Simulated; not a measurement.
# CsBiN3O6, r2SCAN: a self-consistent calculation at fixed positions

Program: an electronic-structure code (development build), plane waves with its own PAW datasets. The cell is a known structure type with other elements put in, at an estimated volume. It was generated, and needn't be a real material.

## Input

Lengths are in Å, energies in eV and positions fractional. Keys for the starting density, mixing and convergence are left out.

```yaml
crystal:
  lattice:
    - [5.569152, 0.0, 0.0]
    - [0.0, 5.569152, 0.0]
    - [0.0, 0.0, 5.569152]
  atoms:
    - { symbol: Cs, position: [0.0, 0.0, 0.0] }
    - { symbol: Bi, position: [0.5, 0.5, 0.5] }
    - { symbol: "N", position: [0.0, 0.5, 0.5] }
    - { symbol: "N", position: [0.5, 0.0, 0.5] }
    - { symbol: "N", position: [0.5, 0.5, 0.0] }
    - { symbol: O, position: [0.0, 0.24, 0.5] }
    - { symbol: O, position: [0.0, 0.76, 0.5] }
    - { symbol: O, position: [0.5, 0.0, 0.24] }
    - { symbol: O, position: [0.5, 0.0, 0.76] }
    - { symbol: O, position: [0.24, 0.5, 0.0] }
    - { symbol: O, position: [0.76, 0.5, 0.0] }
kpoints:
  mp_grid: { grid: [3, 3, 3], shift: [0.0, 0.0, 0.0] }
magnetization:
  spin_polarized: false
scf:
  occupations: { method: fermi_dirac }
  lower_state_search: "off"
hamiltonian:
  pseudopotentials: { kind: paw }
  xc: r2scan
basis:
  ecutwfc: 500
```

## Result

- Free energy: -22636.9206 eV per cell, -2057.9019 eV per atom (its zero depends on the PAW datasets)
- Energy extrapolated to zero smearing: -22636.7454 eV per cell
- Valence electrons: 75
- k-points at the start of the run: 4
- Spin: not polarised

Electrons near each atom are the smooth valence density's integral over a sphere (radii in Å: Cs 1.40, Bi 1.40, N 1.02, O 0.95). The spheres may overlap, only waves up to 11 Å⁻¹ are summed, and the values aren't ionic charges.

| Atom | Electrons |
|---|---|
| Cs 1 | 6.70 |
| Bi 2 | 12.44 |
| N 3 | 4.92 |
| N 4 | 4.92 |
| N 5 | 4.92 |
| O 6 | 5.53 |
| O 7 | 5.53 |
| O 8 | 5.53 |
| O 9 | 5.53 |
| O 10 | 5.53 |
| O 11 | 5.53 |

Long-wave Fourier components of the smooth valence density, as its integral over the cell times exp(-iG·r), in electrons:

| h k l | d, Å | Re | Im |
|---|---|---|---|
| 0 0 1 | 5.569 | -9.16 | 0.00 |
| 0 1 0 | 5.569 | -9.16 | 0.00 |
| 1 0 0 | 5.569 | -9.16 | 0.00 |
| 0 1 1 | 3.938 | 0.73 | 0.00 |
| 0 1 -1 | 3.938 | 0.73 | 0.00 |
| 1 0 1 | 3.938 | 0.73 | 0.00 |
| 1 0 -1 | 3.938 | 0.73 | 0.00 |
| 1 1 0 | 3.938 | 0.73 | 0.00 |
| 1 -1 0 | 3.938 | 0.73 | 0.00 |
| 1 1 1 | 3.215 | 3.19 | 0.00 |
| 1 1 -1 | 3.215 | 3.19 | 0.00 |
| 1 -1 1 | 3.215 | 3.19 | 0.00 |
| 1 -1 -1 | 3.215 | 3.19 | 0.00 |
| 0 0 2 | 2.785 | 26.5 | 0.00 |

This state isn't known to be the ground state.
